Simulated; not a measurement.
# Lu2Bi4O8Br2, PBEsol: a self-consistent calculation at fixed positions

Program: an electronic-structure code (development build), plane waves with its own PAW datasets. The cell is a slab in vacuum. It was generated, and needn't be a real material.

## Input

Lengths are in Å, energies in eV and positions fractional. Keys for the starting density, mixing and convergence are left out.

```yaml
crystal:
  lattice:
    - [3.818475, 0.0, 0.0]
    - [0.011957, 3.730168, 0.0]
    - [0.0, 0.0, 33.70310091]
  atoms:
    - { symbol: Lu, position: [0.09125, 0.989339, 0.44537119] }
    - { symbol: Lu, position: [0.179681, 0.020625, 0.71578244] }
    - { symbol: Bi, position: [0.648869, 0.485134, 0.37148232] }
    - { symbol: Bi, position: [0.613903, 0.585664, 0.63942796] }
    - { symbol: Bi, position: [0.447571, 0.613279, 0.24318811] }
    - { symbol: Bi, position: [0.582016, 0.52695, 0.5136536] }
    - { symbol: O, position: [0.53516, 0.025209, 0.4065782] }
    - { symbol: O, position: [0.607978, 0.00417, 0.66826578] }
    - { symbol: O, position: [0.097961, 0.495974, 0.4054744] }
    - { symbol: O, position: [0.216557, 0.548618, 0.67341917] }
    - { symbol: O, position: [0.552014, 0.081699, 0.48236766] }
    - { symbol: O, position: [0.705525, 0.012278, 0.75681189] }
    - { symbol: O, position: [0.077589, 0.501842, 0.48901581] }
    - { symbol: O, position: [0.142838, 0.468043, 0.74924886] }
    - { symbol: Br, position: [0.987431, 0.012507, 0.31370523] }
    - { symbol: Br, position: [0.006721, 0.985596, 0.56982659] }
kpoints:
  mp_grid: { grid: [5, 5, 1], shift: [0.5, 0.0, 0.0] }
magnetization:
  spin_polarized: false
scf:
  occupations: { method: fermi_dirac }
hamiltonian:
  pseudopotentials: { kind: paw }
  xc: pbesol
basis:
  ecutwfc: 420
efield:
  axis: 3
  dipole_correction: true
  amplitude: 0.055
```

## Result

- Free energy: -88149.8266 eV per cell, -5509.3642 eV per atom (its zero depends on the PAW datasets)
- Energy extrapolated to zero smearing: -88149.6912 eV per cell
- Valence electrons: 172
- k-points at the start of the run: 13
- Spin: not polarised

Electrons near each atom are the smooth valence density's integral over a sphere (radii in Å: Lu 1.40, Bi 1.40, O 0.95, Br 1.40). The spheres may overlap, only waves up to 11 Å⁻¹ are summed, and the values aren't ionic charges.

| Atom | Electrons |
|---|---|
| Lu 1 | 23.12 |
| Lu 2 | 23.12 |
| Bi 3 | 12.89 |
| Bi 4 | 13.41 |
| Bi 5 | 12.57 |
| Bi 6 | 13.14 |
| O 7 | 5.71 |
| O 8 | 5.83 |
| O 9 | 5.73 |
| O 10 | 5.77 |
| O 11 | 5.80 |
| O 12 | 5.27 |
| O 13 | 5.78 |
| O 14 | 5.41 |
| Br 15 | 6.05 |
| Br 16 | 6.09 |

Long-wave Fourier components of the smooth valence density, as its integral over the cell times exp(-iG·r), in electrons:

| h k l | d, Å | Re | Im |
|---|---|---|---|
| 0 0 1 | 33.703 | -99.1 | 14.3 |
| 0 0 2 | 16.852 | -9.28 | 5.17 |
| 0 0 3 | 11.234 | 16.0 | -43.2 |
| 0 0 4 | 8.426 | 27.9 | 51.6 |
| 0 0 5 | 6.741 | -20.0 | -18.7 |
| 0 0 6 | 5.617 | -11.2 | -10.4 |
| 0 0 7 | 4.815 | 2.71 | 4.74 |
| 0 0 8 | 4.213 | 16.4 | 8.49 |
| 1 0 0 | 3.818 | -0.08 | -15.5 |
| 1 0 1 | 3.794 | 7.49 | 9.95 |
| 1 0 -1 | 3.794 | -14.2 | -4.81 |
| 0 0 9 | 3.745 | -3.59 | 0.35 |
| 0 1 0 | 3.730 | 11.4 | 7.31 |
| 1 0 2 | 3.724 | 4.21 | 23.8 |

This state isn't known to be the ground state.
